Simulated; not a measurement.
# ScMn4Al8, r2SCAN: a self-consistent calculation at fixed positions

Program: an electronic-structure code (development build), plane waves with its own PAW datasets. The cell matches entry 1533996 of the Crystallography Open Database, at 0.986 times its volume per atom.

## Input

Lengths are in Å, energies in eV and positions fractional. Keys for the starting density, mixing and convergence are left out.

```yaml
crystal:
  lattice:
    - [0.0, 0.0, 5.039076]
    - [4.366058, -4.366058, 2.519538]
    - [4.366058, 4.366058, -2.519538]
  atoms:
    - { symbol: Sc, position: [0.0, 0.0, 0.0] }
    - { symbol: Mn, position: [0.5, 0.0, 0.5] }
    - { symbol: Mn, position: [0.5, 0.5, 0.0] }
    - { symbol: Mn, position: [0.0, 0.0, 0.5] }
    - { symbol: Mn, position: [0.0, 0.5, 0.0] }
    - { symbol: Al, position: [0.5, 0.781, 0.781] }
    - { symbol: Al, position: [0.281, 0.219, 0.781] }
    - { symbol: Al, position: [0.5, 0.219, 0.219] }
    - { symbol: Al, position: [0.719, 0.781, 0.219] }
    - { symbol: Al, position: [0.0, 0.3378, 0.3378] }
    - { symbol: Al, position: [0.3378, 0.6622, 0.3378] }
    - { symbol: Al, position: [0.0, 0.6622, 0.6622] }
    - { symbol: Al, position: [0.6622, 0.3378, 0.6622] }
kpoints:
  mp_grid: { grid: [4, 3, 3], shift: [0.5, 0.0, 0.0] }
magnetization:
  spin_polarized: false
scf:
  occupations: { method: fermi_dirac }
  lower_state_search: "off"
hamiltonian:
  pseudopotentials: { kind: paw }
  xc: r2scan
basis:
  ecutwfc: 500
```

## Result

- Free energy: -22082.6994 eV per cell, -1698.6692 eV per atom (its zero depends on the PAW datasets)
- Energy extrapolated to zero smearing: -22082.5637 eV per cell
- Valence electrons: 95
- k-points at the start of the run: 12
- Spin: not polarised

Electrons near each atom are the smooth valence density's integral over a sphere (radii in Å: Sc 1.40, Mn 1.40, Al 1.40). The spheres may overlap, only waves up to 11 Å⁻¹ are summed, and the values aren't ionic charges.

| Atom | Electrons |
|---|---|
| Sc 1 | 9.43 |
| Mn 2 | 14.88 |
| Mn 3 | 14.88 |
| Mn 4 | 14.88 |
| Mn 5 | 14.88 |
| Al 6 | 2.44 |
| Al 7 | 2.43 |
| Al 8 | 2.44 |
| Al 9 | 2.43 |
| Al 10 | 2.26 |
| Al 11 | 2.25 |
| Al 12 | 2.26 |
| Al 13 | 2.25 |

Long-wave Fourier components of the smooth valence density, as its integral over the cell times exp(-iG·r), in electrons:

| h k l | d, Å | Re | Im |
|---|---|---|---|
| 0 0 1 | 6.175 | 6.68 | 0.00 |
| 0 1 0 | 6.175 | 6.68 | 0.00 |
| 0 1 1 | 4.366 | -40.3 | 0.00 |
| 0 1 -1 | 4.366 | -40.3 | 0.00 |
| 1 0 0 | 4.364 | 6.12 | 0.00 |
| 1 0 -1 | 4.364 | 6.12 | 0.00 |
| 1 1 0 | 4.364 | 6.12 | 0.00 |
| 1 1 -1 | 4.364 | 6.12 | 0.00 |
| 0 0 2 | 3.087 | 45.6 | 0.00 |
| 0 2 0 | 3.087 | 45.6 | 0.00 |
| 1 0 1 | 3.087 | 6.16 | 0.00 |
| 1 0 -2 | 3.087 | 6.16 | 0.00 |
| 1 1 1 | 3.087 | 6.16 | 0.00 |
| 1 1 -2 | 3.087 | 6.16 | 0.00 |

This state isn't known to be the ground state.
